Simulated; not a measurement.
# Ge2Ti6B, RPBE: a self-consistent calculation at fixed positions

Program: an electronic-structure code (development build), plane waves with its own PAW datasets. The cell is a known structure type with other elements put in, at an estimated volume. It was generated, and needn't be a real material.

## Input

Lengths are in Å, energies in eV and positions fractional. Keys for the starting density, mixing and convergence are left out.

```yaml
crystal:
  lattice:
    - [3.47204, 6.013748, 0.0]
    - [-3.47204, 6.013748, 0.0]
    - [0.0, 0.0, 3.407679]
  atoms:
    - { symbol: Ge, position: [0.3333, 0.3334, 0.5] }
    - { symbol: Ge, position: [0.6667, 0.6666, 0.5] }
    - { symbol: Ti, position: [0.5996, 0.4004, 0.0] }
    - { symbol: Ti, position: [0.4004, 0.0, 0.0] }
    - { symbol: Ti, position: [0.0, 0.5996, 0.0] }
    - { symbol: Ti, position: [0.2418, 0.7582, 0.5] }
    - { symbol: Ti, position: [0.7582, 0.0, 0.5] }
    - { symbol: Ti, position: [0.0, 0.2418, 0.5] }
    - { symbol: B, position: [0.0, 0.0, 0.0] }
kpoints:
  mp_grid: { grid: [3, 3, 5], shift: [0.0, 0.0, 0.0] }
magnetization:
  spin_polarized: false
scf:
  occupations: { method: fermi_dirac }
  lower_state_search: "off"
hamiltonian:
  pseudopotentials: { kind: paw }
  xc: rpbe
basis:
  ecutwfc: 420
```

## Result

- Free energy: -23788.1058 eV per cell, -2643.1229 eV per atom (its zero depends on the PAW datasets)
- Energy extrapolated to zero smearing: -23787.9937 eV per cell
- Valence electrons: 103
- k-points at the start of the run: 12
- Spin: not polarised

Electrons near each atom are the smooth valence density's integral over a sphere (radii in Å: Ge 1.40, Ti 1.40, B 1.15). The spheres may overlap, only waves up to 11 Å⁻¹ are summed, and the values aren't ionic charges.

| Atom | Electrons |
|---|---|
| Ge 1 | 13.21 |
| Ge 2 | 13.21 |
| Ti 3 | 10.86 |
| Ti 4 | 10.86 |
| Ti 5 | 10.86 |
| Ti 6 | 11.00 |
| Ti 7 | 11.00 |
| Ti 8 | 11.00 |
| B 9 | 2.71 |

Long-wave Fourier components of the smooth valence density, as its integral over the cell times exp(-iG·r), in electrons:

| h k l | d, Å | Re | Im |
|---|---|---|---|
| 0 1 0 | 6.014 | -5.01 | 0.00 |
| 1 0 0 | 6.014 | -5.00 | 0.00 |
| 1 1 0 | 6.014 | -5.00 | 0.00 |
| 1 2 0 | 3.472 | 4.85 | -1.87 |
| 1 -1 0 | 3.472 | 4.85 | -1.87 |
| 2 1 0 | 3.472 | 4.85 | 1.87 |
| 0 0 1 | 3.408 | -19.1 | 0.00 |
| 0 2 0 | 3.007 | -3.63 | 0.00 |
| 2 0 0 | 3.007 | -3.65 | 0.00 |
| 2 2 0 | 3.007 | -3.65 | 0.00 |
| 0 1 1 | 2.965 | -1.44 | 0.00 |
| 0 1 -1 | 2.965 | -1.44 | 0.00 |
| 1 1 1 | 2.965 | -1.45 | 0.00 |
| 1 1 -1 | 2.965 | -1.45 | 0.00 |

This state isn't known to be the ground state.
